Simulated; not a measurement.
# TeTm, a composed functional: a self-consistent calculation at fixed positions

Program: an electronic-structure code (development build), plane waves with its own PAW datasets. The cell matches entry 1540127 of the Crystallography Open Database, at 1.181 times its volume per atom.

## Input

Lengths are in Å, energies in eV and positions fractional. Keys for the starting density, mixing and convergence are left out.

```yaml
crystal:
  lattice:
    - [0.0, 3.196775, 3.196775]
    - [3.196775, 0.0, 3.196775]
    - [3.196775, 3.196775, 0.0]
  atoms:
    - { symbol: Te, position: [0.5, 0.5, 0.5] }
    - { symbol: Tm, position: [0.0, 0.0, 0.0], spin: 2.0 }
kpoints:
  mp_grid: { grid: [3, 3, 3], shift: [0, 0, 0] }
magnetization:
  spin_polarized: true
scf:
  occupations: { method: fermi_dirac, width: 0.0752 }
hamiltonian:
  pseudopotentials: { kind: paw }
  xc:
    exchange: pbe
    correlation: pbe
    exx: { coeff: 0.122, omega: 0.216 }
basis:
  ecutwfc: 420
```

## Result

The hybrid ran on the mesh above. Its free energy and density were then corrected to a 5×5×5 mesh, by adding the change that a PBE run showed between the two meshes.

- Free energy: -19896.3926 eV per cell, -9948.1963 eV per atom (its zero depends on the PAW datasets)
- Valence electrons: 39
- Spin: collinear
- Total spin moment of the cell: about 0.9 μB

Electrons near each atom are the smooth valence density's integral over a sphere (radii in Å: Te 1.40, Tm 1.40). The spheres may overlap, only waves up to 11 Å⁻¹ are summed, and the values aren't ionic charges. The spin moments are the program's own, from other spheres that don't overlap.

| Atom | Electrons | Spin moment, μB |
|---|---|---|
| Te 1 | 14.29 | 0.00 |
| Tm 2 | 20.84 | 1.09 |

Long-wave Fourier components of the smooth valence density, as its integral over the cell times exp(-iG·r), in electrons:

| h k l | d, Å | Re | Im |
|---|---|---|---|
| 0 1 0 | 3.691 | 6.45 | 0.00 |
| 1 0 0 | 3.691 | 6.45 | 0.00 |
| 1 1 1 | 3.691 | 6.45 | 0.00 |
| 0 0 1 | 3.691 | 6.45 | 0.00 |
| 0 1 1 | 3.197 | 26.4 | 0.00 |
| 1 0 1 | 3.197 | 26.4 | 0.00 |
| 1 1 0 | 3.197 | 26.4 | 0.00 |
| 1 1 2 | 2.260 | 20.1 | 0.00 |
| 1 2 1 | 2.260 | 20.1 | 0.00 |
| 1 -1 0 | 2.260 | 20.1 | 0.00 |
| 2 1 1 | 2.260 | 20.1 | 0.00 |
| 0 1 -1 | 2.260 | 20.1 | 0.00 |
| 1 0 -1 | 2.260 | 20.1 | 0.00 |
| 0 1 2 | 1.928 | 5.77 | 0.00 |

This state isn't known to be the ground state. An open f shell has many self-consistent states, and a run often ends in a higher one.
